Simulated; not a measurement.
# SnCsAu, a composed functional: a self-consistent calculation at fixed positions

Program: an electronic-structure code (development build), plane waves with its own PAW datasets. The cell is a known structure type with other elements put in, then strained and with its atoms displaced. It was generated, and needn't be a real material.

## Input

Lengths are in Å, energies in eV and positions fractional. Keys for the starting density, mixing and convergence are left out.

```yaml
crystal:
  lattice:
    - [-0.062676, 3.705225, 3.705242]
    - [3.536313, 0.053325, 3.589241]
    - [3.582251, 3.635161, 0.007388]
  atoms:
    - { symbol: Sn, position: [0.986415, 0.012739, 0.008831] }
    - { symbol: Cs, position: [0.49054, 0.495813, 0.52288] }
    - { symbol: Au, position: [0.254848, 0.258705, 0.260144] }
kpoints:
  mp_grid: { grid: [4, 5, 4], shift: [0.0, 0.0, 0.5] }
magnetization:
  spin_polarized: false
scf:
  occupations: { method: fermi_dirac }
  lower_state_search: "off"
hamiltonian:
  pseudopotentials: { kind: paw }
  xc: { exchange: { slater: 0.45, pbe: 0.55 }, correlation: pbe }
basis:
  ecutwfc: 420
```

## Result

- Free energy: -24479.8026 eV per cell, -8159.9342 eV per atom (its zero depends on the PAW datasets)
- Energy extrapolated to zero smearing: -24479.7449 eV per cell
- Valence electrons: 42
- k-points at the start of the run: 40
- Spin: not polarised

Electrons near each atom are the smooth valence density's integral over a sphere (radii in Å: Sn 1.40, Cs 1.40, Au 1.40). The spheres may overlap, only waves up to 11 Å⁻¹ are summed, and the values aren't ionic charges.

| Atom | Electrons |
|---|---|
| Sn 1 | 12.08 |
| Cs 2 | 6.75 |
| Au 3 | 17.79 |

Long-wave Fourier components of the smooth valence density, as its integral over the cell times exp(-iG·r), in electrons:

| h k l | d, Å | Re | Im |
|---|---|---|---|
| 1 0 0 | 4.282 | 4.81 | -14.3 |
| 1 1 1 | 4.184 | 7.48 | 14.3 |
| 0 0 1 | 4.174 | 4.39 | -14.5 |
| 0 1 0 | 4.104 | 4.46 | -15.5 |
| 1 0 1 | 3.642 | -0.01 | 1.21 |
| 1 1 0 | 3.641 | -0.01 | 1.55 |
| 0 1 1 | 3.589 | -0.12 | -0.14 |
| 2 1 1 | 2.619 | 19.3 | -1.57 |
| 1 0 -1 | 2.595 | 19.1 | 1.74 |
| 1 -1 0 | 2.561 | 18.8 | 1.45 |
| 1 1 2 | 2.551 | 18.5 | -3.22 |
| 0 1 -1 | 2.532 | 18.6 | 0.24 |
| 1 2 1 | 2.519 | 18.3 | -2.93 |
| 2 1 0 | 2.233 | 5.75 | 8.62 |

This state isn't known to be the ground state.
